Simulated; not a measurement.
# F6CdRb2Na, a composed functional: a self-consistent calculation at fixed positions

Program: an electronic-structure code (development build), plane waves with its own PAW datasets. The cell is a known structure type with other elements put in, at an estimated volume. It was generated, and needn't be a real material.

## Input

Lengths are in Å, energies in eV and positions fractional. Keys for the starting density, mixing and convergence are left out.

```yaml
crystal:
  lattice:
    - [0.0, 6.015297, 0.0]
    - [6.015297, 0.0, 0.0]
    - [3.007649, 3.007649, -4.403421]
  atoms:
    - { symbol: F, position: [0.231, 0.231, 0.538] }
    - { symbol: F, position: [0.769, 0.769, 0.462] }
    - { symbol: Cd, position: [0.0, 0.0, 0.0] }
    - { symbol: Rb, position: [0.75, 0.25, 0.5] }
    - { symbol: Rb, position: [0.25, 0.75, 0.5] }
    - { symbol: F, position: [0.221, 0.221, 0.0] }
    - { symbol: F, position: [0.221, 0.779, 0.0] }
    - { symbol: F, position: [0.779, 0.779, 0.0] }
    - { symbol: F, position: [0.779, 0.221, 0.0] }
    - { symbol: Na, position: [0.5, 0.5, 0.0] }
kpoints:
  mp_grid: { grid: [2, 2, 3], shift: [0, 0, 0] }
magnetization:
  spin_polarized: false
scf:
  occupations: { method: fermi_dirac }
hamiltonian:
  pseudopotentials: { kind: paw }
  xc:
    exchange: pbe
    correlation: pbe
    exx: { coeff: 0.226, omega: 0.318 }
basis:
  ecutwfc: 420
```

## Result

The hybrid ran on the mesh above. Its free energy and density were then corrected to a 4×4×4 mesh, by adding the change that a PBE run showed between the two meshes.

- Free energy: -21136.3184 eV per cell, -2113.6318 eV per atom (its zero depends on the PAW datasets)
- Valence electrons: 89
- k-points at the start of the run: 6
- Spin: not polarised

Electrons near each atom are the smooth valence density's integral over a sphere (radii in Å: F 0.96, Cd 1.40, Rb 1.40, Na 1.40). The spheres may overlap, only waves up to 11 Å⁻¹ are summed, and the values aren't ionic charges.

| Atom | Electrons |
|---|---|
| F 1 | 6.78 |
| F 2 | 6.78 |
| Cd 3 | 20.09 |
| Rb 4 | 7.46 |
| Rb 5 | 7.46 |
| F 6 | 6.77 |
| F 7 | 6.77 |
| F 8 | 6.77 |
| F 9 | 6.77 |
| Na 10 | 8.30 |

Long-wave Fourier components of the smooth valence density, as its integral over the cell times exp(-iG·r), in electrons:

| h k l | d, Å | Re | Im |
|---|---|---|---|
| 0 1 0 | 4.967 | 15.3 | 0.00 |
| 0 1 1 | 4.967 | 15.3 | 0.00 |
| 1 0 0 | 4.967 | 15.3 | 0.00 |
| 1 0 1 | 4.967 | 15.3 | 0.00 |
| 0 0 1 | 4.403 | 24.5 | 0.00 |
| 1 -1 0 | 4.253 | 25.2 | 0.00 |
| 1 1 1 | 4.253 | 25.2 | 0.00 |
| 1 -1 1 | 3.059 | 18.5 | 0.00 |
| 1 -1 -1 | 3.059 | 18.5 | 0.00 |
| 1 1 0 | 3.059 | 18.5 | 0.00 |
| 1 1 2 | 3.059 | 18.5 | 0.00 |
| 0 2 1 | 3.008 | 18.9 | 0.00 |
| 2 0 1 | 3.008 | 18.9 | 0.00 |
| 0 1 2 | 2.638 | 5.99 | 0.00 |

This state isn't known to be the ground state.
